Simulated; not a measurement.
# OBeTi3, a composed functional: a self-consistent calculation at fixed positions

Program: an electronic-structure code (development build), plane waves with its own PAW datasets. The cell is a known structure type with other elements put in, at an estimated volume. It was generated, and needn't be a real material.

## Input

Lengths are in Å, energies in eV and positions fractional. Keys for the starting density, mixing and convergence are left out.

```yaml
crystal:
  lattice:
    - [3.98028951, 0.0, 0.0]
    - [0.0, 3.98028951, 0.0]
    - [0.0, 0.0, 3.98028951]
  atoms:
    - { symbol: O, position: [0.5, 0.5, 0.5] }
    - { symbol: Be, position: [0.0, 0.0, 0.0] }
    - { symbol: Ti, position: [0.0, 0.5, 0.5] }
    - { symbol: Ti, position: [0.5, 0.0, 0.5] }
    - { symbol: Ti, position: [0.5, 0.5, 0.0] }
kpoints:
  mp_grid: { grid: [5, 5, 5], shift: [0.5, 0.5, 0.5] }
magnetization:
  spin_polarized: false
scf:
  occupations: { method: gaussian, width: 0.0508 }
  lower_state_search: "off"
hamiltonian:
  pseudopotentials: { kind: paw }
  xc: { exchange: { rpbe: 0.48, b88: 0.52 }, correlation: lyp }
basis:
  ecutwfc: 420
```

## Result

- Free energy: -8181.1310 eV per cell, -1636.2262 eV per atom (its zero depends on the PAW datasets)
- Energy extrapolated to zero smearing: -8181.1255 eV per cell
- Valence electrons: 44
- k-points at the start of the run: 10
- Spin: not polarised

Electrons near each atom are the smooth valence density's integral over a sphere (radii in Å: O 0.95, Be 1.31, Ti 1.40). The spheres may overlap, only waves up to 11 Å⁻¹ are summed, and the values aren't ionic charges.

| Atom | Electrons |
|---|---|
| O 1 | 5.98 |
| Be 2 | 1.83 |
| Ti 3 | 11.41 |
| Ti 4 | 11.41 |
| Ti 5 | 11.41 |

Long-wave Fourier components of the smooth valence density, as its integral over the cell times exp(-iG·r), in electrons:

| h k l | d, Å | Re | Im |
|---|---|---|---|
| 0 0 1 | 3.980 | -12.7 | 0.00 |
| 0 1 0 | 3.980 | -12.7 | 0.00 |
| 1 0 0 | 3.980 | -12.7 | 0.00 |
| 0 1 1 | 2.814 | -2.29 | 0.00 |
| 0 1 -1 | 2.814 | -2.29 | 0.00 |
| 1 0 1 | 2.814 | -2.29 | 0.00 |
| 1 0 -1 | 2.814 | -2.29 | 0.00 |
| 1 1 0 | 2.814 | -2.29 | 0.00 |
| 1 -1 0 | 2.814 | -2.29 | 0.00 |
| 1 1 1 | 2.298 | 13.7 | 0.00 |
| 1 1 -1 | 2.298 | 13.7 | 0.00 |
| 1 -1 1 | 2.298 | 13.7 | 0.00 |
| 1 -1 -1 | 2.298 | 13.7 | 0.00 |
| 0 0 2 | 1.990 | 17.6 | 0.00 |

This state isn't known to be the ground state.
